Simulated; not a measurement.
# Ba2ZnN2, a composed functional: a self-consistent calculation at fixed positions

Program: an electronic-structure code (development build), plane waves with its own PAW datasets. The cell matches entry 1005020 of the Crystallography Open Database, at 1.032 times its volume per atom.

## Input

Lengths are in Å, energies in eV and positions fractional. Keys for the starting density, mixing and convergence are left out.

```yaml
crystal:
  lattice:
    - [-2.09826655, 2.09826655, 6.59751198]
    - [2.09826655, -2.09826655, 6.59751198]
    - [2.09826655, 2.09826655, -6.59751198]
  atoms:
    - { symbol: Ba, position: [0.3443, 0.3443, 0.0] }
    - { symbol: Ba, position: [0.6557, 0.6557, 0.0] }
    - { symbol: Zn, position: [0.0, 0.0, 0.0] }
    - { symbol: "N", position: [0.1411, 0.1411, 0.0] }
    - { symbol: "N", position: [0.8589, 0.8589, 0.0] }
kpoints:
  mp_grid: { grid: [5, 5, 6], shift: [0.5, 0.5, 0.0] }
magnetization:
  spin_polarized: false
scf:
  occupations: { method: cold, width: 0.022 }
  lower_state_search: "off"
hamiltonian:
  pseudopotentials: { kind: paw }
  xc: { exchange: rpbe, correlation: pbe }
basis:
  ecutwfc: 420
```

## Result

- Free energy: -16016.0360 eV per cell, -3203.2072 eV per atom (its zero depends on the PAW datasets)
- Energy extrapolated to zero smearing: -16016.0360 eV per cell
- Valence electrons: 42
- k-points at the start of the run: 48
- Spin: not polarised

Electrons near each atom are the smooth valence density's integral over a sphere (radii in Å: Ba 1.40, Zn 1.40, N 1.02). The spheres may overlap, only waves up to 11 Å⁻¹ are summed, and the values aren't ionic charges.

| Atom | Electrons |
|---|---|
| Ba 1 | 7.41 |
| Ba 2 | 7.41 |
| Zn 3 | 11.90 |
| N 4 | 4.71 |
| N 5 | 4.71 |

Long-wave Fourier components of the smooth valence density, as its integral over the cell times exp(-iG·r), in electrons:

| h k l | d, Å | Re | Im |
|---|---|---|---|
| 1 1 -1 | 6.598 | 3.15 | 0.00 |
| 0 1 0 | 3.999 | 9.18 | 0.00 |
| 0 1 -1 | 3.999 | 9.18 | 0.00 |
| 1 0 0 | 3.999 | 9.18 | 0.00 |
| 1 0 -1 | 3.999 | 9.18 | 0.00 |
| 2 2 -2 | 3.299 | -4.34 | 0.00 |
| 1 2 -2 | 3.036 | 9.06 | 0.00 |
| 1 2 -1 | 3.036 | 9.06 | 0.00 |
| 2 1 -2 | 3.036 | 9.06 | 0.00 |
| 2 1 -1 | 3.036 | 9.06 | 0.00 |
| 0 0 1 | 2.967 | 22.0 | 0.00 |
| 1 -1 0 | 2.967 | 22.0 | 0.00 |
| 0 2 -1 | 2.706 | 4.44 | 0.00 |
| 1 1 0 | 2.706 | 4.44 | 0.00 |

This state isn't known to be the ground state.
